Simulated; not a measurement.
# Mn2S3Cs4, PBE +U: a self-consistent calculation at fixed positions

Program: an electronic-structure code (development build), plane waves with its own PAW datasets. The cell is a crystal's, with a point defect. It was generated, and needn't be a real material.

## Input

Lengths are in Å, energies in eV and positions fractional. Keys for the starting density, mixing and convergence are left out.

```yaml
crystal:
  lattice:
    - [-0.037044, -0.032834, 6.404975]
    - [7.605758, -0.056363, -0.04383]
    - [3.770226, 7.023485, -3.259676]
  atoms:
    - { symbol: Mn, position: [0.229715, 0.990605, 0.984672], spin: 4.5 }
    - { symbol: Mn, position: [0.740193, 0.991429, 0.01942], spin: -4.5 }
    - { symbol: S, position: [0.079272, 0.743688, 0.17128] }
    - { symbol: S, position: [0.608081, 0.076523, 0.188613] }
    - { symbol: S, position: [0.387695, 0.912833, 0.79468] }
    - { symbol: Cs, position: [0.141927, 0.195595, 0.301474] }
    - { symbol: Cs, position: [0.875821, 0.797555, 0.691932] }
    - { symbol: Cs, position: [0.329062, 0.486855, 0.703042] }
    - { symbol: Cs, position: [0.657508, 0.52051, 0.293023] }
kpoints:
  mp_grid: { grid: [3, 3, 3], shift: [0.5, 0.0, 0.0] }
magnetization:
  spin_polarized: true
  magnetic_field: 97.95
scf:
  occupations: { method: fermi_dirac, width: 0.0919 }
hamiltonian:
  pseudopotentials: { kind: paw }
  xc: pbe
  hubbard:
    projectors: all-electron-ortho-atomic
    sites: [{ species: Mn, l: d, u_eff: 5.45 }]
basis:
  ecutwfc: 420
```

## Result

- Free energy: -33190.1629 eV per cell, -3687.7959 eV per atom (its zero depends on the PAW datasets)
- Energy extrapolated to zero smearing: -33190.1603 eV per cell
- Valence electrons: 84
- k-points at the start of the run: 14
- Spin: collinear
- Total spin moment of the cell: about 0.0 μB

Electrons near each atom are the smooth valence density's integral over a sphere (radii in Å: Mn 1.40, S 1.32, Cs 1.40). The spheres may overlap, only waves up to 11 Å⁻¹ are summed, and the values aren't ionic charges. The spin moments are the program's own, from other spheres that don't overlap.

| Atom | Electrons | Spin moment, μB |
|---|---|---|
| Mn 1 | 13.90 | 4.32 |
| Mn 2 | 14.05 | -4.17 |
| S 3 | 5.39 | 0.00 |
| S 4 | 5.39 | 0.00 |
| S 5 | 5.31 | 0.00 |
| Cs 6 | 6.69 | 0.00 |
| Cs 7 | 6.70 | 0.00 |
| Cs 8 | 6.69 | 0.00 |
| Cs 9 | 6.69 | -0.01 |

Long-wave Fourier components of the smooth valence density, as its integral over the cell times exp(-iG·r), in electrons:

| h k l | d, Å | Re | Im |
|---|---|---|---|
| 0 0 1 | 7.034 | 24.8 | -4.84 |
| 0 1 0 | 6.732 | 26.9 | 7.38 |
| 0 1 1 | 6.649 | 21.3 | 3.02 |
| 1 0 -1 | 5.852 | -8.94 | 2.10 |
| 1 0 0 | 5.806 | -0.26 | -3.11 |
| 1 -1 -1 | 4.927 | -5.01 | -2.50 |
| 1 1 0 | 4.871 | -1.06 | 4.26 |
| 1 -1 0 | 4.039 | 4.95 | -3.35 |
| 1 1 -1 | 4.037 | 4.24 | 2.38 |
| 1 -1 -2 | 4.032 | -7.91 | -0.66 |
| 0 1 -1 | 4.018 | 34.6 | 3.10 |
| 1 1 1 | 3.973 | -1.64 | 1.04 |
| 0 1 2 | 3.966 | 29.1 | -2.09 |
| 0 2 1 | 3.802 | 9.17 | 4.65 |

This state isn't known to be the ground state.
